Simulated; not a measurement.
# Pt2Cu2F2S4, a composed functional +U: a self-consistent calculation at fixed positions

Program: an electronic-structure code (development build), plane waves with its own PAW datasets. The cell is a known structure type with other elements put in, then strained and with its atoms displaced. It was generated, and needn't be a real material.

## Input

Lengths are in Å, energies in eV and positions fractional. Keys for the starting density, mixing and convergence are left out.

```yaml
crystal:
  lattice:
    - [-5.451039, -0.00161, -0.000679]
    - [0.000436, 0.002444, 3.472191]
    - [0.002402, 7.3886, 1.741261]
  atoms:
    - { symbol: Pt, position: [0.778301, 0.861568, 0.360415] }
    - { symbol: Pt, position: [0.290777, 0.227262, 0.658525] }
    - { symbol: Cu, position: [0.756567, 0.559461, 0.907803] }
    - { symbol: Cu, position: [0.241934, 0.477861, 0.065796] }
    - { symbol: F, position: [0.128781, 0.827556, 0.444882] }
    - { symbol: F, position: [0.608896, 0.253547, 0.529637] }
    - { symbol: S, position: [0.33773, 0.630803, 0.828824] }
    - { symbol: S, position: [0.865419, 0.408789, 0.178788] }
    - { symbol: S, position: [0.348119, 0.996174, 0.214905] }
    - { symbol: S, position: [0.827569, 0.207065, 0.758349] }
kpoints:
  mp_grid: { grid: [4, 5, 3], shift: [0.0, 0.0, 0.5] }
magnetization:
  spin_polarized: false
scf:
  occupations: { method: fermi_dirac, width: 0.0594 }
  lower_state_search: "off"
hamiltonian:
  pseudopotentials: { kind: paw }
  xc: { exchange: r2scan, correlation: pbe }
  hubbard:
    projectors: all-electron-ortho-atomic
    sites: [{ species: Cu, l: d, u_eff: 5.33 }]
basis:
  ecutwfc: 500
```

## Result

- Free energy: -43564.5377 eV per cell, -4356.4538 eV per atom (its zero depends on the PAW datasets)
- Energy extrapolated to zero smearing: -43564.5108 eV per cell
- Valence electrons: 112
- k-points at the start of the run: 31
- Spin: not polarised

Electrons near each atom are the smooth valence density's integral over a sphere (radii in Å: Pt 1.40, Cu 1.40, F 0.96, S 1.32). The spheres may overlap, only waves up to 11 Å⁻¹ are summed, and the values aren't ionic charges.

| Atom | Electrons |
|---|---|
| Pt 1 | 17.16 |
| Pt 2 | 17.31 |
| Cu 3 | 19.58 |
| Cu 4 | 20.09 |
| F 5 | 6.75 |
| F 6 | 6.79 |
| S 7 | 6.50 |
| S 8 | 5.92 |
| S 9 | 5.73 |
| S 10 | 5.76 |

Eigenvalues of the Hubbard occupation matrices (for one spin):

- Cu 3 3d: 0.95 0.96 0.97 0.98 0.99
- Cu 4 3d: 0.95 0.95 0.98 0.98 0.99

Long-wave Fourier components of the smooth valence density, as its integral over the cell times exp(-iG·r), in electrons:

| h k l | d, Å | Re | Im |
|---|---|---|---|
| 0 0 1 | 7.387 | 5.62 | 2.79 |
| 1 0 0 | 5.451 | 0.04 | -0.50 |
| 1 0 -1 | 4.387 | -0.74 | 3.93 |
| 1 0 1 | 4.385 | 4.86 | -10.3 |
| 0 0 2 | 3.694 | 8.72 | 4.51 |
| 0 1 1 | 3.381 | -20.2 | -4.44 |
| 0 1 0 | 3.379 | -18.4 | -2.22 |
| 1 0 -2 | 3.059 | 38.9 | -8.53 |
| 1 0 2 | 3.057 | -38.2 | 4.69 |
| 1 -1 -1 | 2.874 | -16.3 | 5.52 |
| 1 1 1 | 2.873 | 9.03 | -11.1 |
| 1 -1 0 | 2.872 | 13.5 | -5.81 |
| 1 1 0 | 2.872 | -13.9 | 11.2 |
| 0 1 2 | 2.840 | -45.6 | 8.39 |

This state isn't known to be the ground state.
